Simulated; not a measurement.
# ZrF6Cs2, r2SCAN: a self-consistent calculation at fixed positions

Program: an electronic-structure code (development build), plane waves with its own PAW datasets. The cell is a slab in vacuum. It was generated, and needn't be a real material.

## Input

Lengths are in Å, energies in eV and positions fractional. Keys for the starting density, mixing and convergence are left out.

```yaml
crystal:
  lattice:
    - [6.246316, 0.0, 0.0]
    - [-3.85221, -7.409571, 0.0]
    - [0.0, 0.0, 19.81602938]
  atoms:
    - { symbol: Zr, position: [0.060215, 0.117344, 0.46378821] }
    - { symbol: F, position: [0.18945, 0.384324, 0.42894567] }
    - { symbol: F, position: [0.329719, 0.110978, 0.52106019] }
    - { symbol: F, position: [0.806965, 0.097331, 0.51416264] }
    - { symbol: F, position: [0.926322, 0.843732, 0.47910722] }
    - { symbol: F, position: [0.55971, 0.561927, 0.570384] }
    - { symbol: F, position: [0.062438, 0.551021, 0.57105433] }
    - { symbol: Cs, position: [0.378317, 0.769339, 0.47108327] }
    - { symbol: Cs, position: [0.722807, 0.443098, 0.44691843] }
kpoints:
  mp_grid: { grid: [3, 3, 1], shift: [0.5, 0.5, 0.0] }
magnetization:
  spin_polarized: false
scf:
  occupations: { method: fermi_dirac }
  lower_state_search: "off"
hamiltonian:
  pseudopotentials: { kind: paw }
  xc: r2scan
efield:
  axis: 3
  dipole_correction: true
basis:
  ecutwfc: 500
```

## Result

- Free energy: -20430.2856 eV per cell, -2270.0317 eV per atom (its zero depends on the PAW datasets)
- Energy extrapolated to zero smearing: -20430.1593 eV per cell
- Valence electrons: 72
- k-points at the start of the run: 5
- Spin: not polarised

Electrons near each atom are the smooth valence density's integral over a sphere (radii in Å: Zr 1.40, F 0.96, Cs 1.40). The spheres may overlap, only waves up to 11 Å⁻¹ are summed, and the values aren't ionic charges.

| Atom | Electrons |
|---|---|
| Zr 1 | 10.37 |
| F 2 | 6.71 |
| F 3 | 6.68 |
| F 4 | 6.78 |
| F 5 | 6.71 |
| F 6 | 6.53 |
| F 7 | 6.55 |
| Cs 8 | 6.68 |
| Cs 9 | 6.67 |

Long-wave Fourier components of the smooth valence density, as its integral over the cell times exp(-iG·r), in electrons:

| h k l | d, Å | Re | Im |
|---|---|---|---|
| 0 0 1 | 19.816 | -67.8 | -3.02 |
| 0 0 2 | 9.908 | 56.4 | 5.41 |
| 0 1 0 | 7.410 | -2.14 | -4.33 |
| 0 1 1 | 6.940 | -3.14 | 1.71 |
| 0 1 -1 | 6.940 | 3.68 | 6.55 |
| 0 0 3 | 6.605 | -40.6 | -6.88 |
| 1 -1 0 | 5.944 | 10.3 | 4.44 |
| 0 1 2 | 5.934 | 10.6 | 0.67 |
| 0 1 -2 | 5.934 | -0.93 | -7.88 |
| 1 -1 1 | 5.693 | -8.03 | -6.39 |
| 1 -1 -1 | 5.693 | -11.7 | -1.57 |
| 1 0 0 | 5.542 | 10.4 | -4.48 |
| 1 0 1 | 5.337 | -11.5 | 1.20 |
| 1 0 -1 | 5.337 | -8.37 | 6.81 |

This state isn't known to be the ground state.
